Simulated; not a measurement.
# Mo4Se4Te4Ge, PBE: a self-consistent calculation at fixed positions

Program: an electronic-structure code (development build), plane waves with its own PAW datasets. The cell is disordered. It was generated, and needn't be a real material.

## Input

Lengths are in Å, energies in eV and positions fractional. Keys for the starting density, mixing and convergence are left out.

```yaml
crystal:
  lattice:
    - [6.92161, 0.537711, 0.83498]
    - [0.314721, 7.053929, 0.066999]
    - [-0.638156, -0.485818, 6.531144]
  atoms:
    - { symbol: Mo, position: [0.385178, 0.934027, 0.033673] }
    - { symbol: Mo, position: [0.191322, 0.654623, 0.602292] }
    - { symbol: Mo, position: [0.083986, 0.032426, 0.391913] }
    - { symbol: Mo, position: [0.562017, 0.5051, 0.944184] }
    - { symbol: Se, position: [0.999582, 0.993278, 0.832278] }
    - { symbol: Se, position: [0.86014, 0.346829, 0.637012] }
    - { symbol: Se, position: [0.597029, 0.117151, 0.737489] }
    - { symbol: Se, position: [0.917806, 0.34018, 0.126819] }
    - { symbol: Te, position: [0.219462, 0.296478, 0.825404] }
    - { symbol: Te, position: [0.85178, 0.762766, 0.116553] }
    - { symbol: Te, position: [0.659913, 0.124611, 0.316615] }
    - { symbol: Te, position: [0.297233, 0.356261, 0.257393] }
    - { symbol: Ge, position: [0.587874, 0.559418, 0.434402] }
kpoints:
  mp_grid: { grid: [3, 3, 3], shift: [0.0, 0.0, 0.0] }
magnetization:
  spin_polarized: false
scf:
  occupations: { method: fermi_dirac }
  lower_state_search: "off"
hamiltonian:
  pseudopotentials: { kind: paw }
  xc: pbe
basis:
  ecutwfc: 420
```

## Result

- Free energy: -73901.8760 eV per cell, -5684.7597 eV per atom (its zero depends on the PAW datasets)
- Energy extrapolated to zero smearing: -73901.6085 eV per cell
- Valence electrons: 198
- k-points at the start of the run: 14
- Spin: not polarised

Electrons near each atom are the smooth valence density's integral over a sphere (radii in Å: Mo 1.40, Se 1.40, Te 1.40, Ge 1.40). The spheres may overlap, only waves up to 11 Å⁻¹ are summed, and the values aren't ionic charges.

| Atom | Electrons |
|---|---|
| Mo 1 | 12.15 |
| Mo 2 | 12.14 |
| Mo 3 | 12.21 |
| Mo 4 | 12.20 |
| Se 5 | 14.92 |
| Se 6 | 14.98 |
| Se 7 | 14.95 |
| Se 8 | 15.01 |
| Te 9 | 14.08 |
| Te 10 | 13.96 |
| Te 11 | 14.09 |
| Te 12 | 14.12 |
| Ge 13 | 12.61 |

Long-wave Fourier components of the smooth valence density, as its integral over the cell times exp(-iG·r), in electrons:

| h k l | d, Å | Re | Im |
|---|---|---|---|
| 0 1 0 | 6.991 | -0.25 | -36.5 |
| 1 0 0 | 6.938 | 7.70 | 8.40 |
| 0 0 1 | 6.562 | 9.67 | 0.30 |
| 1 1 0 | 5.260 | 13.9 | -2.46 |
| 0 1 -1 | 4.964 | 2.20 | -1.61 |
| 1 0 1 | 4.829 | 7.90 | 3.46 |
| 1 0 -1 | 4.708 | -5.38 | -5.45 |
| 1 -1 0 | 4.646 | 6.87 | 1.64 |
| 0 1 1 | 4.623 | 13.5 | 8.40 |
| 1 1 -1 | 4.175 | -19.0 | -17.6 |
| 1 1 1 | 4.037 | -22.2 | 4.97 |
| 1 -1 1 | 3.913 | 12.8 | -15.1 |
| 1 -1 -1 | 3.682 | 13.2 | 7.88 |
| 0 2 0 | 3.495 | 9.52 | 5.43 |

This state isn't known to be the ground state.
